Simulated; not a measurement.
# Sn4O16Ca8, PBE: a self-consistent calculation at fixed positions

Program: an electronic-structure code (development build), plane waves with its own PAW datasets. The cell is strained, with displaced atoms. It was generated, and needn't be a real material.

## Input

Lengths are in Å, energies in eV and positions fractional. Keys for the starting density, mixing and convergence are left out.

```yaml
crystal:
  lattice:
    - [5.740312, 0.173753, 0.107136]
    - [0.29297, 9.945488, 0.058943]
    - [0.121641, 0.039691, 6.458745]
  atoms:
    - { symbol: Sn, position: [0.999306, 0.997926, 0.00249] }
    - { symbol: Sn, position: [0.006251, 0.003222, 0.509471] }
    - { symbol: Sn, position: [0.499696, 0.498034, 0.995767] }
    - { symbol: Sn, position: [0.494274, 0.49971, 0.50687] }
    - { symbol: O, position: [0.361863, 0.313855, 0.996041] }
    - { symbol: O, position: [0.356314, 0.312056, 0.499895] }
    - { symbol: O, position: [0.638013, 0.6893, 0.003346] }
    - { symbol: O, position: [0.639817, 0.688492, 0.501848] }
    - { symbol: O, position: [0.858418, 0.190011, 0.99992] }
    - { symbol: O, position: [0.863556, 0.188541, 0.502808] }
    - { symbol: O, position: [0.136805, 0.81278, 0.004534] }
    - { symbol: O, position: [0.133981, 0.808705, 0.50342] }
    - { symbol: Ca, position: [0.076466, 0.318968, 0.252132] }
    - { symbol: Ca, position: [0.070116, 0.320446, 0.747226] }
    - { symbol: Ca, position: [0.927451, 0.679723, 0.252537] }
    - { symbol: Ca, position: [0.926039, 0.685161, 0.748731] }
    - { symbol: Ca, position: [0.572448, 0.183598, 0.257993] }
    - { symbol: Ca, position: [0.57113, 0.181152, 0.744545] }
    - { symbol: Ca, position: [0.421131, 0.817444, 0.253433] }
    - { symbol: Ca, position: [0.424724, 0.815917, 0.752281] }
    - { symbol: O, position: [0.230889, 0.047738, 0.249234] }
    - { symbol: O, position: [0.221385, 0.052324, 0.74233] }
    - { symbol: O, position: [0.776461, 0.950206, 0.244887] }
    - { symbol: O, position: [0.766459, 0.949622, 0.757022] }
    - { symbol: O, position: [0.733095, 0.446208, 0.248654] }
    - { symbol: O, position: [0.733134, 0.44505, 0.752247] }
    - { symbol: O, position: [0.275957, 0.549298, 0.254665] }
    - { symbol: O, position: [0.269689, 0.551705, 0.748402] }
kpoints:
  mp_grid: { grid: [3, 2, 3], shift: [0.5, 0.0, 0.5] }
magnetization:
  spin_polarized: false
scf:
  occupations: { method: gaussian, width: 0.0521 }
  lower_state_search: "off"
hamiltonian:
  pseudopotentials: { kind: paw }
  xc: pbe
basis:
  ecutwfc: 420
```

## Result

- Free energy: -47739.2897 eV per cell, -1704.9746 eV per atom (its zero depends on the PAW datasets)
- Energy extrapolated to zero smearing: -47739.2897 eV per cell
- Valence electrons: 232
- k-points at the start of the run: 10
- Spin: not polarised

Electrons near each atom are the smooth valence density's integral over a sphere (radii in Å: Sn 1.40, O 0.95, Ca 1.40). The spheres may overlap, only waves up to 11 Å⁻¹ are summed, and the values aren't ionic charges.

| Atom | Electrons |
|---|---|
| Sn 1 | 12.75 |
| Sn 2 | 12.72 |
| Sn 3 | 12.59 |
| Sn 4 | 12.60 |
| O 5 | 5.73 |
| O 6 | 5.75 |
| O 7 | 5.71 |
| O 8 | 5.72 |
| O 9 | 5.72 |
| O 10 | 5.76 |
| O 11 | 5.76 |
| O 12 | 5.74 |
| Ca 13 | 8.67 |
| Ca 14 | 8.69 |
| Ca 15 | 8.65 |
| Ca 16 | 8.67 |
| Ca 17 | 8.66 |
| Ca 18 | 8.67 |
| Ca 19 | 8.67 |
| Ca 20 | 8.67 |
| O 21 | 5.67 |
| O 22 | 5.70 |
| O 23 | 5.67 |
| O 24 | 5.67 |
| O 25 | 5.67 |
| O 26 | 5.70 |
| O 27 | 5.70 |
| O 28 | 5.72 |

Long-wave Fourier components of the smooth valence density, as the integral over the cell of the density times exp(-iG·r), in electrons:

| h k l | d, Å | Re | Im |
|---|---|---|---|
| 0 1 0 | 9.932 | -0.30 | -0.35 |
| 0 0 1 | 6.455 | -1.09 | 1.45 |
| 1 0 0 | 5.730 | 0.81 | -1.09 |
| 0 1 1 | 5.438 | 0.43 | 0.80 |
| 0 1 -1 | 5.387 | 0.03 | 1.01 |
| 1 1 0 | 5.096 | 38.1 | 0.42 |
| 0 2 0 | 4.966 | 6.37 | 0.95 |
| 1 -1 0 | 4.840 | 36.7 | 0.02 |
| 1 0 1 | 4.366 | -0.52 | 1.61 |
| 1 0 -1 | 4.209 | 0.27 | 1.75 |
| 1 1 1 | 4.076 | 0.53 | 1.20 |
| 0 2 1 | 3.956 | 1.03 | 2.57 |
| 1 1 -1 | 3.927 | 0.66 | -0.52 |
| 1 -1 1 | 3.922 | -0.27 | 1.10 |

This state isn't known to be the ground state.
